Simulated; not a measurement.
# Mn4Ir4, r2SCAN: a self-consistent calculation at fixed positions

Program: an electronic-structure code (development build), plane waves with its own PAW datasets. The cell is strained, with displaced atoms. It was generated, and needn't be a real material.

## Input

Lengths are in Å, energies in eV and positions fractional. Keys for the starting density, mixing and convergence are left out.

```yaml
crystal:
  lattice:
    - [3.688235, 0.088268, 0.131402]
    - [0.212444, 3.917492, 3.810174]
    - [0.035908, -3.748502, 3.631349]
  atoms:
    - { symbol: Mn, position: [0.997057, 0.493681, 0.015202], spin: 4.5 }
    - { symbol: Mn, position: [0.997501, 0.984188, 0.504397], spin: 4.5 }
    - { symbol: Mn, position: [0.511467, 0.237631, 0.247315], spin: 4.5 }
    - { symbol: Mn, position: [0.482016, 0.740625, 0.739961], spin: 4.5 }
    - { symbol: Ir, position: [0.993885, 0.00715, 0.000908], spin: 1.0 }
    - { symbol: Ir, position: [0.01396, 0.49704, 0.49538], spin: 1.0 }
    - { symbol: Ir, position: [0.482766, 0.753325, 0.241603], spin: 1.0 }
    - { symbol: Ir, position: [0.508976, 0.256415, 0.757287], spin: 1.0 }
kpoints:
  mp_grid: { grid: [5, 4, 4], shift: [0.5, 0.5, 0.5] }
magnetization:
  spin_polarized: true
scf:
  occupations: { method: fermi_dirac, width: 0.1031 }
hamiltonian:
  pseudopotentials: { kind: paw }
  xc: r2scan
basis:
  ecutwfc: 500
```

## Result

- Free energy: -63413.4944 eV per cell, -7926.6868 eV per atom (its zero depends on the PAW datasets)
- Energy extrapolated to zero smearing: -63413.4141 eV per cell
- Valence electrons: 128
- k-points at the start of the run: 40
- Spin: collinear
- Total spin moment of the cell: about 0.0 μB

Electrons near each atom are the smooth valence density's integral over a sphere (radii in Å: Mn 1.40, Ir 1.40). The spheres may overlap, only waves up to 11 Å⁻¹ are summed, and the values aren't ionic charges. The spin moments are the program's own, from other spheres that don't overlap.

| Atom | Electrons | Spin moment, μB |
|---|---|---|
| Mn 1 | 14.86 | 3.24 |
| Mn 2 | 14.83 | 3.27 |
| Mn 3 | 14.90 | -3.18 |
| Mn 4 | 14.81 | -3.30 |
| Ir 5 | 16.38 | -0.04 |
| Ir 6 | 16.32 | -0.03 |
| Ir 7 | 16.36 | 0.05 |
| Ir 8 | 16.33 | 0.02 |

Long-wave Fourier components of the smooth valence density, as its integral over the cell times exp(-iG·r), in electrons:

| h k l | d, Å | Re | Im |
|---|---|---|---|
| 0 1 0 | 5.449 | -0.10 | -0.10 |
| 0 0 1 | 5.216 | 0.74 | -1.40 |
| 0 1 -1 | 3.827 | 0.20 | -2.21 |
| 0 1 1 | 3.711 | 1.14 | -3.40 |
| 1 0 0 | 3.679 | 0.13 | -1.27 |
| 1 1 0 | 3.171 | 3.70 | 1.43 |
| 1 0 1 | 3.031 | -0.26 | 0.32 |
| 1 0 -1 | 2.983 | -0.78 | 2.38 |
| 1 -1 0 | 2.940 | -3.53 | 1.24 |
| 0 2 0 | 2.724 | -0.04 | 0.67 |
| 1 1 -1 | 2.713 | -2.84 | -4.88 |
| 1 1 1 | 2.705 | -0.05 | 1.57 |
| 0 0 2 | 2.608 | -0.04 | -3.56 |
| 1 -1 1 | 2.595 | -3.57 | 3.33 |

This state isn't known to be the ground state.
